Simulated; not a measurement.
# BaTiO3, a composed functional: a self-consistent calculation at fixed positions

Program: an electronic-structure code (development build), plane waves with its own PAW datasets. The cell matches entry 9014273 of the Crystallography Open Database, at 0.993 times its volume per atom.

## Input

Lengths are in Å, energies in eV and positions fractional. Keys for the starting density, mixing and convergence are left out.

```yaml
crystal:
  lattice:
    - [3.97671864, 0.0, 0.0]
    - [0.0, 3.97671864, 0.0]
    - [0.0, 0.0, 4.0166255]
  atoms:
    - { symbol: Ba, position: [0.0, 0.0, 0.0] }
    - { symbol: Ti, position: [0.5, 0.5, 0.265] }
    - { symbol: O, position: [0.5, 0.5, 0.977] }
    - { symbol: O, position: [0.5, 0.0, 0.236] }
    - { symbol: O, position: [0.0, 0.5, 0.236] }
kpoints:
  mp_grid: { grid: [2, 2, 2], shift: [0, 0, 0] }
magnetization:
  spin_polarized: false
scf:
  occupations: { method: gaussian, width: 0.1786 }
hamiltonian:
  pseudopotentials: { kind: paw }
  xc:
    exchange: pbe
    correlation: pbe
    exx: { coeff: 0.179, omega: 0.101 }
basis:
  ecutwfc: 420
```

## Result

The hybrid ran on the mesh above. Its free energy and density were then corrected to a 5×5×5 mesh, by adding the change that a PBE run showed between the two meshes.

- Free energy: -10144.7496 eV per cell, -2028.9499 eV per atom (its zero depends on the PAW datasets)
- Valence electrons: 40
- k-points at the start of the run: 6
- Spin: not polarised

Electrons near each atom are the smooth valence density's integral over a sphere (radii in Å: Ba 1.40, Ti 1.40, O 0.95). The spheres may overlap, only waves up to 11 Å⁻¹ are summed, and the values aren't ionic charges.

| Atom | Electrons |
|---|---|
| Ba 1 | 7.99 |
| Ti 2 | 15.50 |
| O 3 | 7.38 |
| O 4 | 5.93 |
| O 5 | 5.93 |

Long-wave Fourier components of the smooth valence density, as its integral over the cell times exp(-iG·r), in electrons:

| h k l | d, Å | Re | Im |
|---|---|---|---|
| 0 0 1 | 4.017 | 10.5 | -18.5 |
| 0 1 0 | 3.977 | -8.49 | 0.00 |
| 1 0 0 | 3.977 | -8.49 | 0.00 |
| 0 1 1 | 2.826 | -0.39 | 6.49 |
| 0 1 -1 | 2.826 | -0.39 | -6.49 |
| 1 0 1 | 2.826 | -0.39 | 6.49 |
| 1 0 -1 | 2.826 | -0.39 | -6.49 |
| 1 1 0 | 2.812 | 5.60 | 0.00 |
| 1 -1 0 | 2.812 | 5.60 | 0.00 |
| 1 1 1 | 2.304 | 4.15 | 2.06 |
| 1 1 -1 | 2.304 | 4.15 | -2.06 |
| 1 -1 1 | 2.304 | 4.15 | 2.06 |
| 1 -1 -1 | 2.304 | 4.15 | -2.06 |
| 0 0 2 | 2.008 | -6.87 | 0.94 |

This state isn't known to be the ground state.
